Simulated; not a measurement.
# Ga2H2I2, r2SCAN: a self-consistent calculation at fixed positions

Program: an electronic-structure code (development build), plane waves with its own PAW datasets. The cell is a known structure type with other elements put in, at an estimated volume, with no exact symmetry. It was generated, and needn't be a real material.

## Input

Lengths are in Å, energies in eV and positions fractional. Keys for the starting density, mixing and convergence are left out.

```yaml
crystal:
  lattice:
    - [4.36662607, 0.00099677, -0.00228207]
    - [0.00099677, 4.3688244, 0.02553152]
    - [-0.00371769, 0.04160185, 7.08443243]
  atoms:
    - { symbol: Ga, position: [0.027511, 0.494001, 0.183398] }
    - { symbol: Ga, position: [0.466414, 0.996532, 0.817292] }
    - { symbol: H, position: [0.030529, 0.984523, 0.964937] }
    - { symbol: H, position: [0.507593, 0.467308, 0.018526] }
    - { symbol: I, position: [0.941027, 0.554343, 0.67694] }
    - { symbol: I, position: [0.449636, 0.054428, 0.3394] }
kpoints:
  mp_grid: { grid: [4, 4, 3], shift: [0.0, 0.0, 0.0] }
magnetization:
  spin_polarized: false
scf:
  occupations: { method: fermi_dirac }
  lower_state_search: "off"
hamiltonian:
  pseudopotentials: { kind: paw }
  xc: r2scan
basis:
  ecutwfc: 500
```

## Result

- Free energy: -22665.6326 eV per cell, -3777.6054 eV per atom (its zero depends on the PAW datasets)
- Energy extrapolated to zero smearing: -22665.5670 eV per cell
- Valence electrons: 62
- k-points at the start of the run: 26
- Spin: not polarised

Electrons near each atom are the smooth valence density's integral over a sphere (radii in Å: Ga 1.40, H 0.66, I 1.40). The spheres may overlap, only waves up to 11 Å⁻¹ are summed, and the values aren't ionic charges.

| Atom | Electrons |
|---|---|
| Ga 1 | 11.50 |
| Ga 2 | 11.48 |
| H 3 | 0.52 |
| H 4 | 0.52 |
| I 5 | 15.05 |
| I 6 | 15.06 |

Long-wave Fourier components of the smooth valence density, as its integral over the cell times exp(-iG·r), in electrons:

| h k l | d, Å | Re | Im |
|---|---|---|---|
| 0 0 1 | 7.084 | -3.31 | 0.83 |
| 0 1 0 | 4.369 | -0.01 | -0.26 |
| 1 0 0 | 4.367 | -0.17 | -3.50 |
| 0 1 1 | 3.738 | -8.50 | -0.92 |
| 1 0 -1 | 3.719 | 7.68 | -3.57 |
| 1 0 1 | 3.715 | -5.53 | 0.31 |
| 0 1 -1 | 3.699 | 6.47 | 1.28 |
| 0 0 2 | 3.542 | -23.4 | 1.43 |
| 1 1 0 | 3.089 | -37.2 | -0.88 |
| 1 -1 0 | 3.088 | -32.6 | -13.3 |
| 1 -1 -1 | 2.840 | -2.35 | 5.68 |
| 1 1 1 | 2.839 | 6.97 | -0.57 |
| 1 1 -1 | 2.824 | 0.17 | -0.08 |
| 1 -1 1 | 2.821 | 5.27 | 5.54 |

This state isn't known to be the ground state.
